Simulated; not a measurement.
# K2GaCl6, r2SCAN: a self-consistent calculation at fixed positions

Program: an electronic-structure code (development build), plane waves with its own PAW datasets. The cell is a known structure type with other elements put in, then strained and with its atoms displaced. It was generated, and needn't be a real material.

## Input

Lengths are in Å, energies in eV and positions fractional. Keys for the starting density, mixing and convergence are left out.

```yaml
crystal:
  lattice:
    - [0.034718, 5.11429, 5.155921]
    - [4.80514, 0.004081, 5.186558]
    - [4.828484, 5.168272, -0.019264]
  atoms:
    - { symbol: K, position: [0.271439, 0.234532, 0.253888] }
    - { symbol: K, position: [0.731881, 0.759986, 0.73364] }
    - { symbol: Ga, position: [0.993047, 0.987183, 0.999011] }
    - { symbol: Cl, position: [0.73685, 0.25105, 0.243098] }
    - { symbol: Cl, position: [0.246936, 0.743485, 0.238242] }
    - { symbol: Cl, position: [0.280821, 0.733629, 0.764815] }
    - { symbol: Cl, position: [0.78852, 0.219953, 0.76925] }
    - { symbol: Cl, position: [0.222541, 0.251196, 0.779463] }
    - { symbol: Cl, position: [0.742934, 0.757893, 0.249978] }
kpoints:
  mp_grid: { grid: [3, 3, 3], shift: [0.5, 0.5, 0.0] }
magnetization:
  spin_polarized: false
scf:
  occupations: { method: fermi_dirac, width: 0.0111 }
  lower_state_search: "off"
hamiltonian:
  pseudopotentials: { kind: paw }
  xc: r2scan
basis:
  ecutwfc: 500
```

## Result

- Free energy: -13389.7006 eV per cell, -1487.7445 eV per atom (its zero depends on the PAW datasets)
- Energy extrapolated to zero smearing: -13389.6952 eV per cell
- Valence electrons: 73
- k-points at the start of the run: 14
- Spin: not polarised

Electrons near each atom are the smooth valence density's integral over a sphere (radii in Å: K 1.40, Ga 1.40, Cl 1.28). The spheres may overlap, only waves up to 11 Å⁻¹ are summed, and the values aren't ionic charges.

| Atom | Electrons |
|---|---|
| K 1 | 7.78 |
| K 2 | 7.78 |
| Ga 3 | 11.94 |
| Cl 4 | 6.12 |
| Cl 5 | 6.13 |
| Cl 6 | 6.16 |
| Cl 7 | 6.23 |
| Cl 8 | 6.14 |
| Cl 9 | 6.17 |

Long-wave Fourier components of the smooth valence density, as its integral over the cell times exp(-iG·r), in electrons:

| h k l | d, Å | Re | Im |
|---|---|---|---|
| 0 0 1 | 5.846 | 13.5 | -0.12 |
| 1 1 1 | 5.819 | 16.3 | 1.44 |
| 0 1 0 | 5.808 | 12.9 | 1.00 |
| 1 0 0 | 5.764 | 10.1 | 0.50 |
| 1 1 0 | 5.181 | 8.11 | 0.34 |
| 1 0 1 | 5.139 | 8.56 | 0.93 |
| 0 1 1 | 4.799 | 7.93 | -0.41 |
| 0 1 -1 | 3.666 | 12.6 | -0.67 |
| 2 1 1 | 3.631 | 12.2 | 1.66 |
| 1 1 2 | 3.528 | 12.7 | 2.25 |
| 1 2 1 | 3.525 | 12.2 | 3.80 |
| 1 0 -1 | 3.517 | 12.7 | -2.37 |
| 1 -1 0 | 3.487 | 12.7 | 3.22 |
| 1 1 -1 | 3.108 | 8.13 | 0.79 |

This state isn't known to be the ground state.
